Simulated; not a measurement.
# I2Na4F8, revPBE: a self-consistent calculation at fixed positions

Program: an electronic-structure code (development build), plane waves with its own PAW datasets. The cell is a known structure type with other elements put in, at an estimated volume. It was generated, and needn't be a real material.

## Input

Lengths are in Å, energies in eV and positions fractional. Keys for the starting density, mixing and convergence are left out.

```yaml
crystal:
  lattice:
    - [3.678761, 0.0, 0.0]
    - [0.0, 10.49238, 0.0]
    - [-0.309497, 0.0, 6.216963]
  atoms:
    - { symbol: I, position: [0.0, 0.0, 0.0] }
    - { symbol: I, position: [0.0, 0.5, 0.5] }
    - { symbol: Na, position: [0.5128, 0.1826, 0.4272] }
    - { symbol: Na, position: [0.4872, 0.6826, 0.0728] }
    - { symbol: Na, position: [0.4872, 0.8174, 0.5728] }
    - { symbol: Na, position: [0.5128, 0.3174, 0.9272] }
    - { symbol: F, position: [0.5627, 0.4507, 0.2619] }
    - { symbol: F, position: [0.4373, 0.9507, 0.2381] }
    - { symbol: F, position: [0.4373, 0.5493, 0.7381] }
    - { symbol: F, position: [0.5627, 0.0493, 0.7619] }
    - { symbol: F, position: [0.0061, 0.1922, 0.1367] }
    - { symbol: F, position: [0.9939, 0.6922, 0.3633] }
    - { symbol: F, position: [0.9939, 0.8078, 0.8633] }
    - { symbol: F, position: [0.0061, 0.3078, 0.6367] }
kpoints:
  mp_grid: { grid: [5, 2, 3], shift: [0.5, 0.5, 0.5] }
magnetization:
  spin_polarized: false
scf:
  occupations: { method: fermi_dirac }
  lower_state_search: "off"
hamiltonian:
  pseudopotentials: { kind: paw }
  xc: revpbe
basis:
  ecutwfc: 420
```

## Result

- Free energy: -27472.0008 eV per cell, -1962.2858 eV per atom (its zero depends on the PAW datasets)
- Energy extrapolated to zero smearing: -27471.8530 eV per cell
- Valence electrons: 126
- k-points at the start of the run: 8
- Spin: not polarised

Electrons near each atom are the smooth valence density's integral over a sphere (radii in Å: I 1.40, Na 1.40, F 0.96). The spheres may overlap, only waves up to 11 Å⁻¹ are summed, and the values aren't ionic charges.

| Atom | Electrons |
|---|---|
| I 1 | 14.99 |
| I 2 | 14.99 |
| Na 3 | 8.15 |
| Na 4 | 8.15 |
| Na 5 | 8.15 |
| Na 6 | 8.15 |
| F 7 | 6.67 |
| F 8 | 6.67 |
| F 9 | 6.67 |
| F 10 | 6.67 |
| F 11 | 6.68 |
| F 12 | 6.68 |
| F 13 | 6.68 |
| F 14 | 6.68 |

Long-wave Fourier components of the smooth valence density, as its integral over the cell times exp(-iG·r), in electrons:

| h k l | d, Å | Re | Im |
|---|---|---|---|
| 0 1 1 | 5.349 | 24.3 | 0.00 |
| 0 1 -1 | 5.349 | 24.3 | 0.00 |
| 0 2 0 | 5.246 | 8.70 | 0.00 |
| 0 2 1 | 4.009 | -7.60 | 0.00 |
| 0 2 -1 | 4.009 | 7.60 | 0.00 |
| 1 0 0 | 3.674 | -3.41 | 0.00 |
| 1 1 0 | 3.468 | 3.93 | 0.00 |
| 1 -1 0 | 3.468 | -3.93 | 0.00 |
| 0 0 2 | 3.108 | 11.4 | 0.00 |
| 1 1 -1 | 3.091 | 41.8 | 0.00 |
| 1 -1 -1 | 3.091 | 41.8 | 0.00 |
| 0 3 1 | 3.048 | 31.4 | 0.00 |
| 0 3 -1 | 3.048 | 31.4 | 0.00 |
| 1 2 0 | 3.010 | 4.49 | 0.00 |

This state isn't known to be the ground state.
